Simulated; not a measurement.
# Mn4Tb2, PBE +U: a self-consistent calculation at fixed positions

Program: an electronic-structure code (development build), plane waves with its own PAW datasets. The cell matches entry 1539369 of the Crystallography Open Database, at 0.995 times its volume per atom.

## Input

Lengths are in Å, energies in eV and positions fractional. Keys for the starting density, mixing and convergence are left out.

```yaml
crystal:
  lattice:
    - [0.0, 3.81822103, 3.81822103]
    - [3.81822103, 0.0, 3.81822103]
    - [3.81822103, 3.81822103, 0.0]
  atoms:
    - { symbol: Mn, position: [0.625, 0.625, 0.625], spin: 4.5 }
    - { symbol: Mn, position: [0.125, 0.625, 0.625], spin: 4.5 }
    - { symbol: Mn, position: [0.625, 0.625, 0.125], spin: 4.5 }
    - { symbol: Mn, position: [0.625, 0.125, 0.625], spin: 4.5 }
    - { symbol: Tb, position: [0.0, 0.0, 0.0], spin: 6.0 }
    - { symbol: Tb, position: [0.25, 0.25, 0.25], spin: 6.0 }
kpoints:
  mp_grid: { grid: [4, 4, 4], shift: [0.0, 0.0, 0.0] }
magnetization:
  spin_polarized: true
scf:
  occupations: { method: fermi_dirac }
hamiltonian:
  pseudopotentials: { kind: paw }
  xc: pbe
  hubbard:
    projectors: all-electron-ortho-atomic
    sites: [{ species: Mn, l: d, u_eff: 2.68 }]
basis:
  ecutwfc: 420
```

## Result

- Free energy: -35476.6278 eV per cell, -5912.7713 eV per atom (its zero depends on the PAW datasets)
- Energy extrapolated to zero smearing: -35476.4002 eV per cell
- Valence electrons: 98
- k-points at the start of the run: 36 (the crystal's symmetry wasn't imposed)
- Spin: collinear
- Total spin moment of the cell: about 0.0 μB

Electrons near each atom are the smooth valence density's integral over a sphere (radii in Å: Mn 1.40, Tb 1.40). The spheres may overlap, only waves up to 11 Å⁻¹ are summed, and the values aren't ionic charges. The spin moments are the program's own, from other spheres that don't overlap.

| Atom | Electrons | Spin moment, μB |
|---|---|---|
| Mn 1 | 14.32 | 3.90 |
| Mn 2 | 14.32 | 3.90 |
| Mn 3 | 14.32 | -3.90 |
| Mn 4 | 14.32 | -3.90 |
| Tb 5 | 16.89 | -5.99 |
| Tb 6 | 16.89 | 5.99 |

Long-wave Fourier components of the smooth valence density, as its integral over the cell times exp(-iG·r), in electrons:

| h k l | d, Å | Re | Im |
|---|---|---|---|
| 0 1 0 | 4.409 | -2.96 | 2.95 |
| 1 0 0 | 4.409 | -2.96 | 2.96 |
| 0 0 1 | 4.409 | -2.96 | 2.96 |
| 1 1 1 | 4.409 | -2.95 | -2.96 |
| 1 -1 0 | 2.700 | 21.0 | 0.00 |
| 0 1 -1 | 2.700 | 21.1 | 0.00 |
| 1 0 -1 | 2.700 | 21.0 | 0.00 |
| 1 2 1 | 2.700 | 21.0 | 0.00 |
| 2 1 1 | 2.700 | 21.1 | 0.00 |
| 1 1 2 | 2.700 | 21.0 | 0.00 |
| 0 2 1 | 2.303 | 21.1 | 21.1 |
| 1 2 0 | 2.303 | 21.0 | 21.1 |
| 1 -1 1 | 2.303 | 21.0 | -21.1 |
| 1 -1 -1 | 2.303 | 21.1 | 21.1 |

This state isn't known to be the ground state. An open f shell has many self-consistent states, and a run often ends in a higher one.
